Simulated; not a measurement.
# Ba4Ge2Ga2N2, a composed functional: a self-consistent calculation at fixed positions

Program: an electronic-structure code (development build), plane waves with its own PAW datasets. The cell is a known structure type with other elements put in, at an estimated volume, with no exact symmetry. It was generated, and needn't be a real material.

## Input

Lengths are in Å, energies in eV and positions fractional. Keys for the starting density, mixing and convergence are left out.

```yaml
crystal:
  lattice:
    - [7.36745963, -0.00428238, 0.08366878]
    - [-0.00248648, 4.18690277, 0.03328962]
    - [-2.95985097, 0.07147025, 8.7186904]
  atoms:
    - { symbol: Ba, position: [0.821681, 0.22646, 0.078004] }
    - { symbol: Ba, position: [0.219608, 0.722702, 0.995418] }
    - { symbol: Ba, position: [0.805725, 0.215756, 0.601597] }
    - { symbol: Ba, position: [0.173847, 0.734034, 0.378979] }
    - { symbol: Ge, position: [0.342661, 0.218411, 0.72185] }
    - { symbol: Ge, position: [0.653826, 0.726708, 0.302268] }
    - { symbol: Ga, position: [0.461063, 0.245608, 0.232925] }
    - { symbol: Ga, position: [0.552005, 0.781255, 0.75916] }
    - { symbol: "N", position: [0.172123, 0.229468, 0.164453] }
    - { symbol: "N", position: [0.824758, 0.753154, 0.825383] }
kpoints:
  mp_grid: { grid: [3, 4, 2], shift: [0.5, 0.5, 0.5] }
magnetization:
  spin_polarized: false
scf:
  occupations: { method: fermi_dirac }
  lower_state_search: "off"
hamiltonian:
  pseudopotentials: { kind: paw }
  xc:
    exchange: { pbe: { weight: 1.0, kappa: 0.669, mu: 0.1957 } }
    correlation: { pbe: { weight: 1.0, beta: 0.0752 } }
basis:
  ecutwfc: 420
```

## Result

- Free energy: -40542.2393 eV per cell, -4054.2239 eV per atom (its zero depends on the PAW datasets)
- Energy extrapolated to zero smearing: -40542.2110 eV per cell
- Valence electrons: 104
- k-points at the start of the run: 12
- Spin: not polarised

Electrons near each atom are the smooth valence density's integral over a sphere (radii in Å: Ba 1.40, Ge 1.40, Ga 1.40, N 1.02). The spheres may overlap, only waves up to 11 Å⁻¹ are summed, and the values aren't ionic charges.

| Atom | Electrons |
|---|---|
| Ba 1 | 7.42 |
| Ba 2 | 7.46 |
| Ba 3 | 7.36 |
| Ba 4 | 7.38 |
| Ge 5 | 12.85 |
| Ge 6 | 12.99 |
| Ga 7 | 12.25 |
| Ga 8 | 12.29 |
| N 9 | 4.75 |
| N 10 | 4.64 |

Long-wave Fourier components of the smooth valence density, as its integral over the cell times exp(-iG·r), in electrons:

| h k l | d, Å | Re | Im |
|---|---|---|---|
| 0 0 1 | 8.751 | 3.22 | -3.79 |
| 1 0 0 | 7.003 | -21.9 | 0.58 |
| 1 0 -1 | 6.550 | 2.62 | -1.94 |
| 1 0 1 | 4.790 | 5.08 | -5.30 |
| 0 0 2 | 4.375 | -34.9 | -2.55 |
| 1 0 -2 | 4.371 | 34.3 | 0.96 |
| 0 1 0 | 4.186 | 4.07 | 0.00 |
| 0 1 1 | 3.800 | -2.55 | 4.10 |
| 0 1 -1 | 3.753 | 2.40 | -7.04 |
| 2 0 -1 | 3.668 | 16.3 | 3.85 |
| 1 1 0 | 3.600 | -15.1 | -0.68 |
| 1 -1 0 | 3.587 | 11.5 | 0.25 |
| 1 -1 -1 | 3.541 | 3.72 | 0.97 |
| 1 1 -1 | 3.514 | -2.65 | 7.65 |

This state isn't known to be the ground state.
